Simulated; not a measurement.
# Na3F3O3MoCsPbCl3, a composed functional: a self-consistent calculation at fixed positions

Program: an electronic-structure code (development build), plane waves with its own PAW datasets. The cell is a stack of two films. It was generated, and needn't be a real material.

## Input

Lengths are in Å, energies in eV and positions fractional. Keys for the starting density, mixing and convergence are left out.

```yaml
crystal:
  lattice:
    - [5.887564, -0.152593, -0.020411]
    - [-0.155404, 5.77063, 0.025817]
    - [-0.038302, 0.047569, 10.62446]
  atoms:
    - { symbol: Na, position: [0.642534, 0.475554, 0.143883] }
    - { symbol: F, position: [0.986845, 0.867632, 0.344384] }
    - { symbol: F, position: [0.905559, 0.238508, 0.035224] }
    - { symbol: F, position: [0.530879, 0.088936, 0.152988] }
    - { symbol: O, position: [0.820901, 0.780124, 0.024616] }
    - { symbol: O, position: [0.862345, 0.411288, 0.339189] }
    - { symbol: O, position: [0.254363, 0.57081, 0.200023] }
    - { symbol: Mo, position: [0.140905, 0.540543, 0.36009] }
    - { symbol: Na, position: [0.144022, 0.991895, 0.153006] }
    - { symbol: Na, position: [0.645021, 0.058627, 0.366959] }
    - { symbol: Cs, position: [0.332312, 0.25559, 0.578178] }
    - { symbol: Pb, position: [0.831907, 0.748282, 0.839129] }
    - { symbol: Cl, position: [0.830671, 0.7532, 0.580255] }
    - { symbol: Cl, position: [0.329564, 0.749623, 0.841279] }
    - { symbol: Cl, position: [0.828289, 0.247176, 0.837222] }
kpoints:
  mp_grid: { grid: [3, 3, 2], shift: [0.5, 0.5, 0.0] }
magnetization:
  spin_polarized: false
scf:
  occupations: { method: fermi_dirac }
  lower_state_search: "off"
hamiltonian:
  pseudopotentials: { kind: paw }
  xc: { exchange: slater, correlation: lyp }
basis:
  ecutwfc: 420
```

## Result

- Free energy: -33171.0866 eV per cell, -2211.4058 eV per atom (its zero depends on the PAW datasets)
- Energy extrapolated to zero smearing: -33170.8673 eV per cell
- Valence electrons: 124
- k-points at the start of the run: 10
- Spin: not polarised

Electrons near each atom are the smooth valence density's integral over a sphere (radii in Å: Na 1.40, F 0.96, O 0.95, Mo 1.40, Cs 1.40, Pb 1.40, Cl 1.28). The spheres may overlap, only waves up to 11 Å⁻¹ are summed, and the values aren't ionic charges.

| Atom | Electrons |
|---|---|
| Na 1 | 8.32 |
| F 2 | 6.61 |
| F 3 | 6.52 |
| F 4 | 6.57 |
| O 5 | 5.44 |
| O 6 | 5.59 |
| O 7 | 5.49 |
| Mo 8 | 13.15 |
| Na 9 | 8.28 |
| Na 10 | 8.27 |
| Cs 11 | 6.64 |
| Pb 12 | 12.00 |
| Cl 13 | 6.07 |
| Cl 14 | 6.06 |
| Cl 15 | 6.02 |

Long-wave Fourier components of the smooth valence density, as its integral over the cell times exp(-iG·r), in electrons:

| h k l | d, Å | Re | Im |
|---|---|---|---|
| 0 0 1 | 10.624 | 9.02 | -25.5 |
| 1 0 0 | 5.881 | 19.1 | 16.3 |
| 0 1 0 | 5.764 | -1.73 | 9.76 |
| 0 0 2 | 5.312 | -11.2 | 10.7 |
| 1 0 -1 | 5.160 | 8.35 | 13.5 |
| 1 0 1 | 5.131 | -8.90 | 9.47 |
| 0 1 1 | 5.085 | -4.55 | 4.68 |
| 0 1 -1 | 5.048 | 14.2 | -0.15 |
| 1 -1 0 | 4.230 | -4.27 | -6.86 |
| 1 1 0 | 4.012 | -3.42 | 17.0 |
| 1 0 -2 | 3.955 | 10.1 | -10.2 |
| 1 -1 -1 | 3.945 | 6.19 | -17.4 |
| 1 0 2 | 3.929 | -6.13 | 24.1 |
| 0 1 2 | 3.923 | -9.61 | -10.6 |

This state isn't known to be the ground state.
